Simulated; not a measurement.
# SrSbIr3, PBE with spin-orbit coupling: a self-consistent calculation at fixed positions

Program: an electronic-structure code (development build), plane waves with its own PAW datasets. The cell is a known structure type with other elements put in, at an estimated volume. It was generated, and needn't be a real material.

## Input

Lengths are in Å, energies in eV and positions fractional. Keys for the starting density, mixing and convergence are left out.

```yaml
crystal:
  lattice:
    - [4.21436279, 0.0, 0.0]
    - [0.0, 4.21436279, 0.0]
    - [0.0, 0.0, 4.21436279]
  atoms:
    - { symbol: Sr, position: [0.0, 0.0, 0.0] }
    - { symbol: Sb, position: [0.5, 0.5, 0.5] }
    - { symbol: Ir, position: [0.0, 0.5, 0.5], spin: 1, spin_axis: [1.0, 0.0, 0.0] }
    - { symbol: Ir, position: [0.5, 0.0, 0.5], spin: 1, spin_axis: [1.0, 0.0, 0.0] }
    - { symbol: Ir, position: [0.5, 0.5, 0.0], spin: 1, spin_axis: [1.0, 0.0, 0.0] }
kpoints:
  mp_grid: { grid: [4, 4, 4], shift: [0.0, 0.0, 0.0] }
magnetization:
  noncollinear: true
  spin_orbit: true
scf:
  occupations: { method: gaussian, width: 0.0136 }
hamiltonian:
  pseudopotentials: { kind: paw_fr }
  xc: pbe
basis:
  ecutwfc: 420
```

## Result

The moments were held by a constraint that the input above leaves out: spin_locking {"lock_directions": true}.

- Free energy: -45915.6731 eV per cell, -9183.1346 eV per atom (its zero depends on the PAW datasets)
- Energy extrapolated to zero smearing: -45915.6731 eV per cell
- Valence electrons: 76
- k-points at the start of the run: 18
- Spin: spinor wavefunctions, with every site's spin moment under 0.01 μB

Electrons near each atom are the smooth valence density's integral over a sphere (radii in Å: Sr 1.40, Sb 1.40, Ir 1.40). The spheres may overlap, only waves up to 11 Å⁻¹ are summed, and the values aren't ionic charges.

| Atom | Electrons |
|---|---|
| Sr 1 | 8.47 |
| Sb 2 | 16.91 |
| Ir 3 | 17.03 |
| Ir 4 | 17.03 |
| Ir 5 | 17.03 |

Long-wave Fourier components of the smooth valence density, as its integral over the cell times exp(-iG·r), in electrons:

| h k l | d, Å | Re | Im |
|---|---|---|---|
| 0 0 1 | 4.214 | -17.4 | 0.00 |
| 0 1 0 | 4.214 | -17.4 | 0.00 |
| 1 0 0 | 4.214 | -17.4 | 0.00 |
| 0 1 1 | 2.980 | 3.46 | 0.00 |
| 0 1 -1 | 2.980 | 3.46 | 0.00 |
| 1 0 1 | 2.980 | 3.46 | 0.00 |
| 1 0 -1 | 2.980 | 3.46 | 0.00 |
| 1 1 0 | 2.980 | 3.46 | 0.00 |
| 1 -1 0 | 2.980 | 3.46 | 0.00 |
| 1 1 1 | 2.433 | 19.6 | 0.00 |
| 1 1 -1 | 2.433 | 19.6 | 0.00 |
| 1 -1 1 | 2.433 | 19.6 | 0.00 |
| 1 -1 -1 | 2.433 | 19.6 | 0.00 |
| 0 0 2 | 2.107 | 27.7 | 0.00 |
